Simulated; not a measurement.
# Pt4Zr4Sn4, a composed functional: a self-consistent calculation at fixed positions

Program: an electronic-structure code (development build), plane waves with its own PAW datasets. The cell is a known structure type with other elements put in, at an estimated volume. It was generated, and needn't be a real material.

## Input

Lengths are in Å, energies in eV and positions fractional. Keys for the starting density, mixing and convergence are left out.

```yaml
crystal:
  lattice:
    - [7.127459, 0.0, 0.0]
    - [0.0, 4.215432, 0.0]
    - [0.0, 0.0, 8.145745]
  atoms:
    - { symbol: Pt, position: [0.14563, 0.25, 0.0638] }
    - { symbol: Pt, position: [0.35437, 0.75, 0.5638] }
    - { symbol: Pt, position: [0.64563, 0.25, 0.4362] }
    - { symbol: Pt, position: [0.85437, 0.75, 0.9362] }
    - { symbol: Zr, position: [0.02422, 0.25, 0.67823] }
    - { symbol: Zr, position: [0.47578, 0.75, 0.17823] }
    - { symbol: Zr, position: [0.52422, 0.25, 0.82177] }
    - { symbol: Zr, position: [0.97578, 0.75, 0.32177] }
    - { symbol: Sn, position: [0.26297, 0.25, 0.37804] }
    - { symbol: Sn, position: [0.23703, 0.75, 0.87804] }
    - { symbol: Sn, position: [0.76297, 0.25, 0.12196] }
    - { symbol: Sn, position: [0.73703, 0.75, 0.62196] }
kpoints:
  mp_grid: { grid: [3, 4, 3], shift: [0.0, 0.5, 0.0] }
magnetization:
  spin_polarized: false
scf:
  occupations: { method: fermi_dirac }
  lower_state_search: "off"
hamiltonian:
  pseudopotentials: { kind: paw }
  xc: { exchange: { rpw86: 0.68, slater: 0.32 }, correlation: pbesol }
basis:
  ecutwfc: 420
```

## Result

- Free energy: -90591.9109 eV per cell, -7549.3259 eV per atom (its zero depends on the PAW datasets)
- Energy extrapolated to zero smearing: -90591.8443 eV per cell
- Valence electrons: 176
- k-points at the start of the run: 8
- Spin: not polarised

Electrons near each atom are the smooth valence density's integral over a sphere (radii in Å: Pt 1.40, Zr 1.40, Sn 1.40). The spheres may overlap, only waves up to 11 Å⁻¹ are summed, and the values aren't ionic charges.

| Atom | Electrons |
|---|---|
| Pt 1 | 17.01 |
| Pt 2 | 17.01 |
| Pt 3 | 17.01 |
| Pt 4 | 17.01 |
| Zr 5 | 9.89 |
| Zr 6 | 9.89 |
| Zr 7 | 9.89 |
| Zr 8 | 9.89 |
| Sn 9 | 12.60 |
| Sn 10 | 12.60 |
| Sn 11 | 12.60 |
| Sn 12 | 12.60 |

Long-wave Fourier components of the smooth valence density, as the integral over the cell of the density times exp(-iG·r), in electrons:

| h k l | d, Å | Re | Im |
|---|---|---|---|
| 1 0 1 | 5.364 | 20.8 | 0.00 |
| 1 0 -1 | 5.364 | 20.8 | 0.00 |
| 0 0 2 | 4.073 | 19.9 | 0.00 |
| 0 1 1 | 3.744 | -20.5 | 0.00 |
| 0 1 -1 | 3.744 | 20.5 | 0.00 |
| 2 0 0 | 3.564 | -22.9 | 0.00 |
| 1 0 2 | 3.536 | 5.36 | 0.00 |
| 1 0 -2 | 3.536 | -5.36 | 0.00 |
| 1 1 1 | 3.314 | -7.41 | 0.00 |
| 1 1 -1 | 3.314 | -7.41 | 0.00 |
| 1 -1 1 | 3.314 | 7.41 | 0.00 |
| 1 -1 -1 | 3.314 | 7.41 | 0.00 |
| 2 0 1 | 3.265 | -6.81 | 0.00 |
| 2 0 -1 | 3.265 | 6.81 | 0.00 |

This state isn't known to be the ground state.
